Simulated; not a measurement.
# Tl12Y12Mg12, a composed functional: a self-consistent calculation at fixed positions

Program: an electronic-structure code (development build), plane waves with its own PAW datasets. The cell is a slab in vacuum. It was generated, and needn't be a real material.

## Input

Lengths are in Å, energies in eV and positions fractional. Keys for the starting density, mixing and convergence are left out.

```yaml
crystal:
  lattice:
    - [7.61299, 0.0, 0.0]
    - [3.777296, 6.59261, 0.0]
    - [0.0, 0.0, 33.60553599]
  atoms:
    - { symbol: Tl, position: [0.334758, 0.338783, 0.25293452] }
    - { symbol: Tl, position: [0.345516, 0.310982, 0.3958492] }
    - { symbol: Tl, position: [0.350039, 0.31436, 0.53500322] }
    - { symbol: Tl, position: [0.324408, 0.33877, 0.67320166] }
    - { symbol: Tl, position: [0.679618, 0.655382, 0.25395014] }
    - { symbol: Tl, position: [0.673472, 0.668509, 0.3948344] }
    - { symbol: Tl, position: [0.658828, 0.654476, 0.5359363] }
    - { symbol: Tl, position: [0.658491, 0.699541, 0.67247872] }
    - { symbol: "Y", position: [0.562393, 0.422261, 0.32128828] }
    - { symbol: "Y", position: [0.568102, 0.434067, 0.45952591] }
    - { symbol: "Y", position: [0.556943, 0.429228, 0.60216792] }
    - { symbol: "Y", position: [0.585121, 0.43263, 0.74706548] }
    - { symbol: "Y", position: [0.439129, 0.99411, 0.32347796] }
    - { symbol: "Y", position: [0.400089, 0.026991, 0.46512853] }
    - { symbol: "Y", position: [0.44927, 0.006689, 0.60364966] }
    - { symbol: "Y", position: [0.425994, 0.015663, 0.7433557] }
    - { symbol: "Y", position: [0.999671, 0.591465, 0.32270915] }
    - { symbol: "Y", position: [0.006152, 0.5705, 0.46218004] }
    - { symbol: "Y", position: [0.027304, 0.564126, 0.5989401] }
    - { symbol: "Y", position: [0.002017, 0.580566, 0.74484412] }
    - { symbol: Tl, position: [0.007257, 0.9858, 0.32896801] }
    - { symbol: Tl, position: [0.989168, 0.002978, 0.4634575] }
    - { symbol: Tl, position: [0.001069, 0.02852, 0.60721686] }
    - { symbol: Tl, position: [0.003692, 0.011088, 0.74368424] }
    - { symbol: Mg, position: [0.248213, 0.771058, 0.25975538] }
    - { symbol: Mg, position: [0.227074, 0.802359, 0.39385213] }
    - { symbol: Mg, position: [0.225404, 0.756352, 0.53478976] }
    - { symbol: Mg, position: [0.251987, 0.791259, 0.67692229] }
    - { symbol: Mg, position: [0.7565, 0.00687, 0.26058506] }
    - { symbol: Mg, position: [0.737809, 0.017953, 0.39760111] }
    - { symbol: Mg, position: [0.747662, 0.020417, 0.53119921] }
    - { symbol: Mg, position: [0.786089, 0.995045, 0.67386541] }
    - { symbol: Mg, position: [0.00115, 0.234673, 0.2569645] }
    - { symbol: Mg, position: [0.992929, 0.251554, 0.39736179] }
    - { symbol: Mg, position: [0.010052, 0.249935, 0.52903038] }
    - { symbol: Mg, position: [0.974447, 0.255145, 0.67600506] }
kpoints:
  mp_grid: { grid: [3, 3, 1], shift: [0.5, 0.0, 0.0] }
magnetization:
  spin_polarized: false
scf:
  occupations: { method: fermi_dirac }
  lower_state_search: "off"
hamiltonian:
  pseudopotentials: { kind: paw }
  xc: { exchange: r2scan, correlation: pbesol }
efield:
  axis: 3
  dipole_correction: true
basis:
  ecutwfc: 500
```

## Result

- Free energy: -207219.1090 eV per cell, -5756.0864 eV per atom (its zero depends on the PAW datasets)
- Energy extrapolated to zero smearing: -207218.8123 eV per cell
- Valence electrons: 408
- k-points at the start of the run: 5
- Spin: not polarised

Electrons near each atom are the smooth valence density's integral over a sphere (radii in Å: Tl 1.40, Y 1.40, Mg 1.40). The spheres may overlap, only waves up to 11 Å⁻¹ are summed, and the values aren't ionic charges.

| Atom | Electrons |
|---|---|
| Tl 1 | 11.35 |
| Tl 2 | 11.54 |
| Tl 3 | 11.60 |
| Tl 4 | 11.46 |
| Tl 5 | 11.36 |
| Tl 6 | 11.50 |
| Tl 7 | 11.47 |
| Tl 8 | 11.49 |
| Y 9 | 8.73 |
| Y 10 | 8.73 |
| Y 11 | 8.74 |
| Y 12 | 8.64 |
| Y 13 | 8.74 |
| Y 14 | 8.76 |
| Y 15 | 8.75 |
| Y 16 | 8.68 |
| Y 17 | 8.74 |
| Y 18 | 8.73 |
| Y 19 | 8.72 |
| Y 20 | 8.65 |
| Tl 21 | 11.53 |
| Tl 22 | 11.53 |
| Tl 23 | 11.45 |
| Tl 24 | 11.41 |
| Mg 25 | 8.86 |
| Mg 26 | 8.94 |
| Mg 27 | 8.87 |
| Mg 28 | 8.92 |
| Mg 29 | 8.87 |
| Mg 30 | 8.98 |
| Mg 31 | 8.92 |
| Mg 32 | 8.93 |
| Mg 33 | 8.82 |
| Mg 34 | 8.94 |
| Mg 35 | 8.93 |
| Mg 36 | 8.93 |

Long-wave Fourier components of the smooth valence density, as the integral over the cell of the density times exp(-iG·r), in electrons:

| h k l | d, Å | Re | Im |
|---|---|---|---|
| 0 0 1 | 33.605 | -229 | -6.62 |
| 0 0 2 | 16.803 | -41.4 | 0.53 |
| 0 0 3 | 11.202 | 66.6 | 3.98 |
| 0 0 4 | 8.401 | 41.7 | 6.28 |
| 0 0 5 | 6.721 | -31.1 | -9.70 |
| 1 0 0 | 6.606 | 10.0 | -0.60 |
| 0 1 0 | 6.593 | 17.2 | -7.14 |
| 1 1 0 | 6.580 | 11.0 | -0.37 |
| 1 0 1 | 6.481 | -4.47 | 4.69 |
| 1 0 -1 | 6.481 | -6.09 | -2.72 |
| 0 1 1 | 6.469 | -9.10 | 9.31 |
| 0 1 -1 | 6.469 | -12.0 | 2.64 |
| 1 1 1 | 6.458 | -3.20 | 1.50 |
| 1 1 -1 | 6.458 | -7.80 | -3.64 |

This state isn't known to be the ground state.
